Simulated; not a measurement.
# Sb2Na2Ti2O, r2SCAN +U: a self-consistent calculation at fixed positions

Program: an electronic-structure code (development build), plane waves with its own PAW datasets. The cell matches entry 1521710 of the Crystallography Open Database, at 1.014 times its volume per atom.

## Input

Lengths are in Å, energies in eV and positions fractional. Keys for the starting density, mixing and convergence are left out.

```yaml
crystal:
  lattice:
    - [-2.08639451, 2.08639451, 8.31921325]
    - [2.08639451, -2.08639451, 8.31921325]
    - [2.08639451, 2.08639451, -8.31921325]
  atoms:
    - { symbol: Sb, position: [0.12149, 0.12149, 0.0] }
    - { symbol: Sb, position: [0.87851, 0.87851, 0.0] }
    - { symbol: Na, position: [0.3188, 0.3188, 0.0] }
    - { symbol: Na, position: [0.6812, 0.6812, 0.0] }
    - { symbol: Ti, position: [0.5, 0.0, 0.5] }
    - { symbol: Ti, position: [0.0, 0.5, 0.5] }
    - { symbol: O, position: [0.5, 0.5, 0.0] }
kpoints:
  mp_grid: { grid: [5, 5, 6], shift: [0.5, 0.5, 0.0] }
magnetization:
  spin_polarized: true
scf:
  occupations: { method: methfessel_paxton, width: 0.0322 }
hamiltonian:
  pseudopotentials: { kind: paw }
  xc: r2scan
  hubbard:
    projectors: all-electron-ortho-atomic
    sites: [{ species: Ti, l: d, u: 1.97, j: 0.44 }]
basis:
  ecutwfc: 500
```

## Result

- Free energy: -21556.5190 eV per cell, -3079.5027 eV per atom (its zero depends on the PAW datasets)
- Energy extrapolated to zero smearing: -21556.5190 eV per cell
- Valence electrons: 78
- k-points at the start of the run: 76 (the crystal's symmetry wasn't imposed)
- Spin: collinear
- Total spin moment of the cell: about 2.0 μB

Electrons near each atom are the smooth valence density's integral over a sphere (radii in Å: Sb 1.40, Na 1.40, Ti 1.40, O 0.95). The spheres may overlap, only waves up to 11 Å⁻¹ are summed, and the values aren't ionic charges. The spin moments are the program's own, from other spheres that don't overlap.

| Atom | Electrons | Spin moment, μB |
|---|---|---|
| Sb 1 | 13.31 | -0.11 |
| Sb 2 | 13.31 | -0.11 |
| Na 3 | 8.28 | -0.01 |
| Na 4 | 8.28 | -0.01 |
| Ti 5 | 10.96 | 0.77 |
| Ti 6 | 10.96 | 0.77 |
| O 7 | 5.76 | -0.05 |

Long-wave Fourier components of the smooth valence density, as its integral over the cell times exp(-iG·r), in electrons:

| h k l | d, Å | Re | Im |
|---|---|---|---|
| 1 1 -1 | 8.319 | 18.1 | 0.00 |
| 2 2 -2 | 4.160 | -1.74 | 0.00 |
| 0 1 0 | 4.047 | 4.73 | 0.00 |
| 0 1 -1 | 4.047 | 4.73 | 0.00 |
| 1 0 0 | 4.047 | 4.73 | 0.00 |
| 1 0 -1 | 4.047 | 4.73 | 0.00 |
| 1 2 -2 | 3.334 | -4.15 | 0.00 |
| 1 2 -1 | 3.334 | -4.16 | 0.00 |
| 2 1 -2 | 3.334 | -4.15 | 0.00 |
| 2 1 -1 | 3.334 | -4.16 | 0.00 |
| 0 0 1 | 2.951 | 20.9 | 0.00 |
| 1 -1 0 | 2.951 | 20.9 | 0.00 |
| 0 2 -1 | 2.781 | -17.0 | 0.00 |
| 1 1 0 | 2.781 | -17.0 | 0.00 |

This state isn't known to be the ground state.
